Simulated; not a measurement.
# Sb2Au2Eu2, r2SCAN: a self-consistent calculation at fixed positions

Program: an electronic-structure code (development build), plane waves with its own PAW datasets. The cell matches entry 7209387 of the Crystallography Open Database, at 1.014 times its volume per atom.

## Input

Lengths are in Å, energies in eV and positions fractional. Keys for the starting density, mixing and convergence are left out.

```yaml
crystal:
  lattice:
    - [4.68995262, 0.0, 0.0]
    - [-2.34497631, 4.06161549, 0.0]
    - [0.0, 0.0, 8.52408181]
  atoms:
    - { symbol: Sb, position: [0.3333, 0.6667, 0.25] }
    - { symbol: Sb, position: [0.6666, 0.3333, 0.75] }
    - { symbol: Au, position: [0.3333, 0.6667, 0.75] }
    - { symbol: Au, position: [0.6666, 0.3333, 0.25] }
    - { symbol: Eu, position: [0.0, 0.0, 0.0] }
    - { symbol: Eu, position: [0.0, 0.0, 0.5] }
kpoints:
  mp_grid: { grid: [5, 5, 2], shift: [0.0, 0.0, 0.5] }
magnetization:
  spin_polarized: true
scf:
  occupations: { method: methfessel_paxton, width: 0.2018 }
hamiltonian:
  pseudopotentials: { kind: paw }
  xc: r2scan
basis:
  ecutwfc: 500
```

## Result

- Free energy: -56891.5803 eV per cell, -9481.9301 eV per atom (its zero depends on the PAW datasets)
- Energy extrapolated to zero smearing: -56891.6053 eV per cell
- Valence electrons: 102
- k-points at the start of the run: 9
- Spin: collinear
- Total spin moment of the cell: about 14.0 μB

Electrons near each atom are the smooth valence density's integral over a sphere (radii in Å: Sb 1.40, Au 1.40, Eu 1.40). The spheres may overlap, only waves up to 11 Å⁻¹ are summed, and the values aren't ionic charges. The spin moments are the program's own, from other spheres that don't overlap.

| Atom | Electrons | Spin moment, μB |
|---|---|---|
| Sb 1 | 13.26 | -0.03 |
| Sb 2 | 13.26 | -0.03 |
| Au 3 | 17.95 | -0.01 |
| Au 4 | 17.95 | -0.01 |
| Eu 5 | 14.77 | 6.92 |
| Eu 6 | 14.77 | 6.92 |

Long-wave Fourier components of the smooth valence density, as its integral over the cell times exp(-iG·r), in electrons:

| h k l | d, Å | Re | Im |
|---|---|---|---|
| 0 0 2 | 4.262 | -27.3 | 0.00 |
| 1 0 0 | 4.062 | -1.40 | -0.01 |
| 1 -1 0 | 4.062 | -1.40 | -0.01 |
| 0 1 0 | 4.062 | -1.39 | 0.00 |
| 1 0 1 | 3.667 | 5.72 | 0.00 |
| 1 0 -1 | 3.667 | -5.72 | 0.00 |
| 1 -1 1 | 3.667 | -5.72 | 0.00 |
| 1 -1 -1 | 3.667 | 5.72 | 0.00 |
| 0 1 1 | 3.667 | -5.72 | 0.00 |
| 0 1 -1 | 3.667 | 5.72 | 0.00 |
| 1 0 2 | 2.940 | 39.4 | 0.01 |
| 1 0 -2 | 2.940 | 39.4 | 0.01 |
| 1 -1 2 | 2.940 | 39.4 | 0.01 |
| 1 -1 -2 | 2.940 | 39.4 | 0.01 |

This state isn't known to be the ground state.
